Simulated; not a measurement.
# S2CuSc, r2SCAN: a self-consistent calculation at fixed positions

Program: an electronic-structure code (development build), plane waves with its own PAW datasets. The cell matches entry 1527295 of the Crystallography Open Database, at 0.973 times its volume per atom.

## Input

Lengths are in Å, energies in eV and positions fractional. Keys for the starting density, mixing and convergence are left out.

```yaml
crystal:
  lattice:
    - [3.69928236, 0.0, 0.0]
    - [-1.84964118, 3.20366988, 0.0]
    - [0.0, 0.0, 6.04243533]
  atoms:
    - { symbol: S, position: [0.3333, 0.6667, 0.776] }
    - { symbol: S, position: [0.6667, 0.3333, 0.2542] }
    - { symbol: Cu, position: [0.3333, 0.6667, 0.4126] }
    - { symbol: Sc, position: [0.0, 0.0, 0.0] }
kpoints:
  mp_grid: { grid: [6, 6, 3], shift: [0.0, 0.0, 0.0] }
magnetization:
  spin_polarized: false
scf:
  occupations: { method: fermi_dirac }
  lower_state_search: "off"
hamiltonian:
  pseudopotentials: { kind: paw }
  xc: r2scan
basis:
  ecutwfc: 500
```

## Result

- Free energy: -10589.4268 eV per cell, -2647.3567 eV per atom (its zero depends on the PAW datasets)
- Energy extrapolated to zero smearing: -10589.4266 eV per cell
- Valence electrons: 42
- k-points at the start of the run: 34
- Spin: not polarised

Electrons near each atom are the smooth valence density's integral over a sphere (radii in Å: S 1.32, Cu 1.40, Sc 1.40). The spheres may overlap, only waves up to 11 Å⁻¹ are summed, and the values aren't ionic charges.

| Atom | Electrons |
|---|---|
| S 1 | 5.57 |
| S 2 | 5.59 |
| Cu 3 | 18.80 |
| Sc 4 | 9.60 |

Long-wave Fourier components of the smooth valence density, as its integral over the cell times exp(-iG·r), in electrons:

| h k l | d, Å | Re | Im |
|---|---|---|---|
| 0 0 1 | 6.042 | -5.14 | -9.18 |
| 1 -1 0 | 3.204 | -3.88 | 13.0 |
| 0 1 0 | 3.204 | -3.87 | 13.0 |
| 1 0 0 | 3.204 | -3.87 | -13.0 |
| 0 0 2 | 3.021 | 7.75 | 14.0 |
| 1 -1 1 | 2.830 | 14.1 | -6.36 |
| 1 -1 -1 | 2.830 | 9.51 | -13.8 |
| 0 1 1 | 2.830 | 14.1 | -6.36 |
| 0 1 -1 | 2.830 | 9.49 | -13.8 |
| 1 0 1 | 2.830 | 9.49 | 13.8 |
| 1 0 -1 | 2.830 | 14.1 | 6.36 |
| 1 -1 2 | 2.198 | -6.86 | -0.80 |
| 1 -1 -2 | 2.198 | 12.8 | 10.6 |
| 0 1 2 | 2.198 | -6.86 | -0.79 |

This state isn't known to be the ground state.
